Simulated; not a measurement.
# P2S2Gd2, a composed functional: a self-consistent calculation at fixed positions

Program: an electronic-structure code (development build), plane waves with its own PAW datasets. The cell is a known structure type with other elements put in, at an estimated volume. It was generated, and needn't be a real material.

## Input

Lengths are in Å, energies in eV and positions fractional. Keys for the starting density, mixing and convergence are left out.

```yaml
crystal:
  lattice:
    - [3.902686, 0.0, 0.0]
    - [0.0, 3.902686, 0.0]
    - [0.0, 0.0, 8.168721]
  atoms:
    - { symbol: P, position: [0.0, 0.0, 0.0] }
    - { symbol: P, position: [0.5, 0.5, 0.0] }
    - { symbol: S, position: [0.5, 0.0, 0.65] }
    - { symbol: S, position: [0.0, 0.5, 0.35] }
    - { symbol: Gd, position: [0.5, 0.0, 0.265] }
    - { symbol: Gd, position: [0.0, 0.5, 0.735] }
kpoints:
  mp_grid: { grid: [5, 5, 3], shift: [0.5, 0.5, 0.5] }
magnetization:
  spin_polarized: false
scf:
  occupations: { method: fermi_dirac, width: 0.0417 }
  lower_state_search: "off"
hamiltonian:
  pseudopotentials: { kind: paw }
  xc: { exchange: rpbe, correlation: pbe }
basis:
  ecutwfc: 420
```

## Result

- Free energy: -22008.3376 eV per cell, -3668.0563 eV per atom (its zero depends on the PAW datasets)
- Energy extrapolated to zero smearing: -22008.2095 eV per cell
- Valence electrons: 58
- k-points at the start of the run: 12
- Spin: not polarised

Electrons near each atom are the smooth valence density's integral over a sphere (radii in Å: P 1.39, S 1.32, Gd 1.40). The spheres may overlap, only waves up to 11 Å⁻¹ are summed, and the values aren't ionic charges.

| Atom | Electrons |
|---|---|
| P 1 | 4.33 |
| P 2 | 4.33 |
| S 3 | 5.32 |
| S 4 | 5.32 |
| Gd 5 | 15.84 |
| Gd 6 | 15.84 |

Long-wave Fourier components of the smooth valence density, as its integral over the cell times exp(-iG·r), in electrons:

| h k l | d, Å | Re | Im |
|---|---|---|---|
| 0 0 1 | 8.169 | -0.71 | 0.00 |
| 0 0 2 | 4.084 | -22.4 | 0.00 |
| 0 1 1 | 3.521 | 0.00 | -18.2 |
| 0 1 -1 | 3.521 | 0.00 | 18.2 |
| 1 0 1 | 3.521 | 0.00 | 18.2 |
| 1 0 -1 | 3.521 | 0.00 | -18.2 |
| 0 1 2 | 2.822 | 0.00 | -0.90 |
| 0 1 -2 | 2.822 | 0.00 | 0.90 |
| 1 0 2 | 2.822 | 0.00 | 0.90 |
| 1 0 -2 | 2.822 | 0.00 | -0.90 |
| 1 1 0 | 2.760 | -21.1 | 0.00 |
| 1 -1 0 | 2.760 | -21.1 | 0.00 |
| 0 0 3 | 2.723 | 11.9 | 0.00 |
| 1 1 1 | 2.615 | 6.49 | 0.00 |

A later search on this cell and these settings reached a state 5.0 meV per atom lower, so the state above isn't the ground state.
